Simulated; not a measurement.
# Se2Na2Cu2, PBE +U: a self-consistent calculation at fixed positions

Program: an electronic-structure code (development build), plane waves with its own PAW datasets. The cell matches entry 7221370 of the Crystallography Open Database, at 1.029 times its volume per atom.

## Input

Lengths are in Å, energies in eV and positions fractional. Keys for the starting density, mixing and convergence are left out.

```yaml
crystal:
  lattice:
    - [4.139636, 0.0, 0.0]
    - [0.0, 4.139636, 0.0]
    - [0.0, 0.0, 6.885931]
  atoms:
    - { symbol: Se, position: [0.25, 0.25, 0.723] }
    - { symbol: Se, position: [0.75, 0.75, 0.277] }
    - { symbol: Na, position: [0.25, 0.25, 0.151] }
    - { symbol: Na, position: [0.75, 0.75, 0.849] }
    - { symbol: Cu, position: [0.75, 0.25, 0.5] }
    - { symbol: Cu, position: [0.25, 0.75, 0.5] }
kpoints:
  mp_grid: { grid: [4, 4, 3], shift: [0.5, 0.5, 0.5] }
magnetization:
  spin_polarized: false
scf:
  occupations: { method: fermi_dirac, width: 0.0563 }
hamiltonian:
  pseudopotentials: { kind: paw }
  xc: pbe
  hubbard:
    projectors: all-electron-ortho-atomic
    sites:
      - { species: Cu, l: d, u_eff: 3.21 }
      - { species: Se, l: p, u_eff: 0.0 }
    v: [{ species: [Cu, Se], l: [d, p], v: 0.53, r_cut: 3.093 }]
basis:
  ecutwfc: 420
```

## Result

- Free energy: -27164.5813 eV per cell, -4527.4302 eV per atom (its zero depends on the PAW datasets)
- Energy extrapolated to zero smearing: -27164.5813 eV per cell
- Valence electrons: 88
- k-points at the start of the run: 6
- Spin: not polarised

Electrons near each atom are the smooth valence density's integral over a sphere (radii in Å: Se 1.40, Na 1.40, Cu 1.40). The spheres may overlap, only waves up to 11 Å⁻¹ are summed, and the values aren't ionic charges.

| Atom | Electrons |
|---|---|
| Se 1 | 15.15 |
| Se 2 | 15.15 |
| Na 3 | 8.32 |
| Na 4 | 8.32 |
| Cu 5 | 18.46 |
| Cu 6 | 18.46 |

Long-wave Fourier components of the smooth valence density, as its integral over the cell times exp(-iG·r), in electrons:

| h k l | d, Å | Re | Im |
|---|---|---|---|
| 0 0 1 | 6.886 | -31.3 | 0.00 |
| 0 1 1 | 3.548 | 12.2 | 0.00 |
| 0 1 -1 | 3.548 | -12.2 | 0.00 |
| 1 0 1 | 3.548 | 12.2 | 0.00 |
| 1 0 -1 | 3.548 | -12.2 | 0.00 |
| 0 0 2 | 3.443 | 3.90 | 0.00 |
| 1 1 0 | 2.927 | -5.71 | 0.00 |
| 1 -1 0 | 2.927 | 5.71 | 0.00 |
| 1 1 1 | 2.694 | -31.8 | 0.00 |
| 1 1 -1 | 2.694 | -31.8 | 0.00 |
| 1 -1 1 | 2.694 | 31.8 | 0.00 |
| 1 -1 -1 | 2.694 | 31.8 | 0.00 |
| 0 1 2 | 2.647 | -18.4 | 0.00 |
| 0 1 -2 | 2.647 | 18.4 | 0.00 |

This state isn't known to be the ground state.
